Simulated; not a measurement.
# P, PBE: a self-consistent calculation at fixed positions

Program: an electronic-structure code (development build), plane waves with its own PAW datasets. The system is an isolated atom, molecule or cluster in a periodic box.

## Input

Lengths are in Å, energies in eV and positions fractional. Keys for the starting density, mixing and convergence are left out.

```yaml
crystal:
  lattice:
    - [6.248283, 0.0, 0.0]
    - [0.0, 6.035659, 0.0]
    - [0.0, 0.0, 9.460084]
  atoms:
    - { symbol: P, position: [0.996645, 0.692609, 0.540611] }
kpoints:
  mp_grid: { grid: [1, 1, 1], shift: [0.0, 0.0, 0.0] }
magnetization:
  spin_polarized: false
scf:
  occupations: { method: fermi_dirac }
  lower_state_search: "off"
hamiltonian:
  pseudopotentials: { kind: paw }
  xc: pbe
basis:
  ecutwfc: 420
```

## Result

- Free energy: -750.6573 eV per cell, -750.6573 eV per atom (its zero depends on the PAW datasets)
- Energy extrapolated to zero smearing: -750.4499 eV per cell
- Valence electrons: 5
- k-points at the start of the run: 1
- Spin: not polarised

Electrons near each atom are the smooth valence density's integral over a sphere (radii in Å: P 1.39). The spheres may overlap, only waves up to 11 Å⁻¹ are summed, and the values aren't ionic charges.

| Atom | Electrons |
|---|---|
| P 1 | 3.70 |

Long-wave Fourier components of the smooth valence density, as its integral over the cell times exp(-iG·r), in electrons:

| h k l | d, Å | Re | Im |
|---|---|---|---|
| 0 0 1 | 9.460 | -4.29 | 1.12 |
| 1 0 0 | 6.248 | 3.85 | 0.08 |
| 0 1 0 | 6.036 | -1.34 | 3.55 |
| 1 0 1 | 5.214 | -3.34 | 0.80 |
| 1 0 -1 | 5.214 | -3.30 | -0.94 |
| 0 1 1 | 5.088 | 0.36 | -3.36 |
| 0 1 -1 | 5.088 | 1.95 | -2.76 |
| 0 0 2 | 4.730 | 2.73 | -1.53 |
| 1 1 0 | 4.341 | -1.10 | 2.73 |
| 1 -1 0 | 4.341 | -0.98 | -2.78 |
| 1 1 1 | 3.946 | 0.33 | -2.61 |
| 1 1 -1 | 3.946 | 1.57 | -2.12 |
| 1 -1 1 | 3.946 | 1.47 | 2.18 |
| 1 -1 -1 | 3.946 | 0.22 | 2.62 |

This state isn't known to be the ground state.
